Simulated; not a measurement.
# Au4Nd2In2, PBE: a self-consistent calculation at fixed positions

Program: an electronic-structure code (development build), plane waves with its own PAW datasets. The cell is a crystal's, with a point defect. It was generated, and needn't be a real material.

## Input

Lengths are in Å, energies in eV and positions fractional. Keys for the starting density, mixing and convergence are left out.

```yaml
crystal:
  lattice:
    - [-3.796892, 7.357136, 3.751309]
    - [3.388444, -0.059027, 3.460916]
    - [3.413903, 3.529317, -0.084486]
  atoms:
    - { symbol: Au, position: [0.125949, 0.380125, 0.342786] }
    - { symbol: Au, position: [0.601068, 0.878241, 0.27079] }
    - { symbol: Au, position: [0.40907, 0.177281, 0.736655] }
    - { symbol: Au, position: [0.864603, 0.604004, 0.717826] }
    - { symbol: Nd, position: [0.990057, 0.021945, 0.986653], spin: 3.0 }
    - { symbol: In, position: [0.484912, 0.499815, 0.953764] }
    - { symbol: In, position: [0.245763, 0.644466, 0.578308] }
    - { symbol: Nd, position: [0.755095, 0.199351, 0.497356], spin: 3.0 }
kpoints:
  mp_grid: { grid: [2, 4, 5], shift: [0.5, 0.0, 0.5] }
magnetization:
  spin_polarized: true
scf:
  occupations: { method: cold, width: 0.2623 }
hamiltonian:
  pseudopotentials: { kind: paw }
  xc: pbe
basis:
  ecutwfc: 420
```

## Result

- Free energy: -78456.8564 eV per cell, -9807.1071 eV per atom (its zero depends on the PAW datasets)
- Energy extrapolated to zero smearing: -78456.8632 eV per cell
- Valence electrons: 130
- k-points at the start of the run: 20
- Spin: collinear
- Total spin moment of the cell: about 7.1 μB

Electrons near each atom are the smooth valence density's integral over a sphere (radii in Å: Au 1.40, Nd 1.40, In 1.40). The spheres may overlap, only waves up to 11 Å⁻¹ are summed, and the values aren't ionic charges. The spin moments are the program's own, from other spheres that don't overlap.

| Atom | Electrons | Spin moment, μB |
|---|---|---|
| Au 1 | 17.98 | -0.01 |
| Au 2 | 17.86 | -0.01 |
| Au 3 | 17.94 | 0.01 |
| Au 4 | 17.96 | 0.02 |
| Nd 5 | 11.68 | 3.25 |
| In 6 | 11.54 | 0.00 |
| In 7 | 11.56 | 0.00 |
| Nd 8 | 11.67 | 3.26 |

Long-wave Fourier components of the smooth valence density, as the integral over the cell of the density times exp(-iG·r), in electrons:

| h k l | d, Å | Re | Im |
|---|---|---|---|
| 1 0 0 | 8.596 | -3.78 | 1.86 |
| 2 0 0 | 4.298 | 8.22 | 2.18 |
| 1 0 1 | 4.291 | -3.73 | 0.48 |
| 0 1 0 | 4.229 | -8.80 | -6.62 |
| 0 1 1 | 4.117 | 10.9 | -7.02 |
| 0 0 1 | 4.111 | -13.4 | 9.95 |
| 1 -1 0 | 4.069 | 0.01 | 11.2 |
| 1 1 1 | 3.978 | 7.46 | -0.94 |
| 2 0 1 | 3.615 | -18.5 | 7.12 |
| 1 1 0 | 3.570 | -20.5 | 11.1 |
| 1 -1 -1 | 3.495 | -17.6 | -13.2 |
| 1 0 -1 | 3.314 | -6.98 | 3.60 |
| 2 -1 0 | 3.298 | 4.94 | -1.04 |
| 2 1 1 | 3.254 | 15.6 | -1.86 |

This state isn't known to be the ground state. An open f shell has many self-consistent states, and a run often ends in a higher one.
